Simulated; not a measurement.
# Sm2Sb2, revPBE with spin-orbit coupling: a self-consistent calculation at fixed positions

Program: an electronic-structure code (development build), plane waves with its own PAW datasets. The cell matches entry 9008720 of the Crystallography Open Database, at 0.990 times its volume per atom.

## Input

Lengths are in Å, energies in eV and positions fractional. Keys for the starting density, mixing and convergence are left out.

```yaml
crystal:
  lattice:
    - [0.0, 3.12520428, 3.12520428]
    - [3.12520428, 0.0, 3.12520428]
    - [6.25040856, 6.25040856, 0.0]
  atoms:
    - { symbol: Sm, position: [0.0, 0.0, 0.0], spin: 5, spin_axis: [0.70711, 0.70711, 0.0] }
    - { symbol: Sm, position: [0.0, 0.0, 0.5], spin: -5, spin_axis: [0.70711, 0.70711, 0.0] }
    - { symbol: Sb, position: [0.5, 0.5, 0.25] }
    - { symbol: Sb, position: [0.5, 0.5, 0.75] }
kpoints:
  mp_grid: { grid: [5, 5, 3], shift: [0.5, 0.5, 0.5] }
magnetization:
  noncollinear: true
  spin_orbit: true
scf:
  occupations: { method: methfessel_paxton, width: 0.0923 }
hamiltonian:
  pseudopotentials: { kind: paw_fr }
  xc: revpbe
basis:
  ecutwfc: 420
```

## Result

- Free energy: -29511.0812 eV per cell, -7377.7703 eV per atom (its zero depends on the PAW datasets)
- Energy extrapolated to zero smearing: -29511.0808 eV per cell
- Valence electrons: 62
- k-points at the start of the run: 24
- Spin: spinor wavefunctions
- Total spin moment of the cell: about (0.0, 0.0, 0.0) μB

Electrons near each atom are the smooth valence density's integral over a sphere (radii in Å: Sm 1.40, Sb 1.40). The spheres may overlap, only waves up to 11 Å⁻¹ are summed, and the values aren't ionic charges. The spin moments are the program's own, under a smooth weight round each atom that overlaps its neighbours', so an atom can show some of a neighbour's spin and they needn't add up to the total.

| Atom | Electrons | Spin moment (x, y, z), μB |
|---|---|---|
| Sm 1 | 13.72 | 1.04, 1.04, 4.91 |
| Sm 2 | 13.72 | -1.04, -1.04, -4.91 |
| Sb 3 | 13.29 | 0.00, 0.00, 0.00 |
| Sb 4 | 13.29 | 0.00, 0.00, 0.00 |

Long-wave Fourier components of the smooth valence density, as its integral over the cell times exp(-iG·r), in electrons:

| h k l | d, Å | Re | Im |
|---|---|---|---|
| 0 0 2 | 3.609 | -0.21 | 0.00 |
| 0 1 0 | 3.609 | -0.22 | 0.00 |
| 1 0 0 | 3.609 | -0.22 | 0.00 |
| 1 1 2 | 3.609 | -0.22 | 0.00 |
| 0 1 2 | 3.125 | 36.5 | 0.00 |
| 1 0 2 | 3.125 | 36.5 | 0.00 |
| 1 1 0 | 3.125 | 36.4 | 0.00 |
| 0 1 -2 | 2.210 | 25.2 | 0.00 |
| 1 0 -2 | 2.210 | 25.2 | 0.00 |
| 1 1 4 | 2.210 | 25.2 | 0.00 |
| 1 -1 0 | 2.210 | 25.2 | 0.00 |
| 1 2 2 | 2.210 | 25.2 | 0.00 |
| 2 1 2 | 2.210 | 25.2 | 0.00 |
| 1 1 -2 | 1.885 | -1.44 | 0.00 |

This state isn't known to be the ground state. An open f shell has many self-consistent states, and a run often ends in a higher one.
